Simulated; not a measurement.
# Tl3Se3AsS, a composed functional: a self-consistent calculation at fixed positions

Program: an electronic-structure code (development build), plane waves with its own PAW datasets. The cell is a crystal's, with a point defect. It was generated, and needn't be a real material.

## Input

Lengths are in Å, energies in eV and positions fractional. Keys for the starting density, mixing and convergence are left out.

```yaml
crystal:
  lattice:
    - [5.067203, 2.896096, 2.334787]
    - [-4.985194, 2.761712, 2.32556]
    - [-0.075376, -5.710706, 2.393899]
  atoms:
    - { symbol: Tl, position: [0.201363, 0.216076, 0.609404] }
    - { symbol: Tl, position: [0.569524, 0.178744, 0.192018] }
    - { symbol: Tl, position: [0.183404, 0.573767, 0.171906] }
    - { symbol: Se, position: [0.675346, 0.642845, 0.05842] }
    - { symbol: Se, position: [0.013802, 0.654743, 0.613098] }
    - { symbol: Se, position: [0.698324, 0.019626, 0.671609] }
    - { symbol: As, position: [0.728181, 0.731349, 0.73804] }
    - { symbol: S, position: [0.086053, 0.966956, 0.117125] }
kpoints:
  mp_grid: { grid: [4, 4, 4], shift: [0.5, 0.5, 0.0] }
magnetization:
  spin_polarized: false
scf:
  occupations: { method: fermi_dirac }
  lower_state_search: "off"
hamiltonian:
  pseudopotentials: { kind: paw }
  xc:
    exchange: { pbe: { weight: 1.0, kappa: 0.464, mu: 0.1339 } }
    correlation: lda
total_charge: -2
basis:
  ecutwfc: 420
```

## Result

- Free energy: -56256.6414 eV per cell, -7032.0802 eV per atom (its zero depends on the PAW datasets)
- Energy extrapolated to zero smearing: -56256.5970 eV per cell
- Valence electrons: 110
- k-points at the start of the run: 32
- Spin: not polarised

Electrons near each atom are the smooth valence density's integral over a sphere (radii in Å: Tl 1.40, Se 1.40, As 1.40, S 1.32). The spheres may overlap, only waves up to 11 Å⁻¹ are summed, and the values aren't ionic charges.

| Atom | Electrons |
|---|---|
| Tl 1 | 11.34 |
| Tl 2 | 11.35 |
| Tl 3 | 11.34 |
| Se 4 | 15.27 |
| Se 5 | 15.24 |
| Se 6 | 15.62 |
| As 7 | 15.06 |
| S 8 | 5.53 |

Long-wave Fourier components of the smooth valence density, as its integral over the cell times exp(-iG·r), in electrons:

| h k l | d, Å | Re | Im |
|---|---|---|---|
| 1 0 0 | 5.480 | 3.38 | 20.0 |
| 0 0 1 | 5.478 | -1.08 | 13.9 |
| 0 1 0 | 5.419 | -2.31 | 19.8 |
| 1 -1 0 | 5.025 | 9.30 | -2.92 |
| 1 0 -1 | 5.011 | 3.58 | -1.69 |
| 0 1 -1 | 4.896 | 2.75 | -2.41 |
| 1 -1 -1 | 3.732 | 16.0 | -14.6 |
| 1 -1 1 | 3.674 | 1.87 | 10.2 |
| 1 1 -1 | 3.628 | 11.7 | 7.24 |
| 0 1 1 | 3.279 | -18.6 | 15.3 |
| 1 0 1 | 3.272 | -27.8 | 14.5 |
| 1 1 0 | 3.243 | -26.1 | 18.3 |
| 2 -1 0 | 2.991 | -8.06 | 4.25 |
| 2 0 -1 | 2.975 | -2.86 | 5.83 |

This state isn't known to be the ground state.
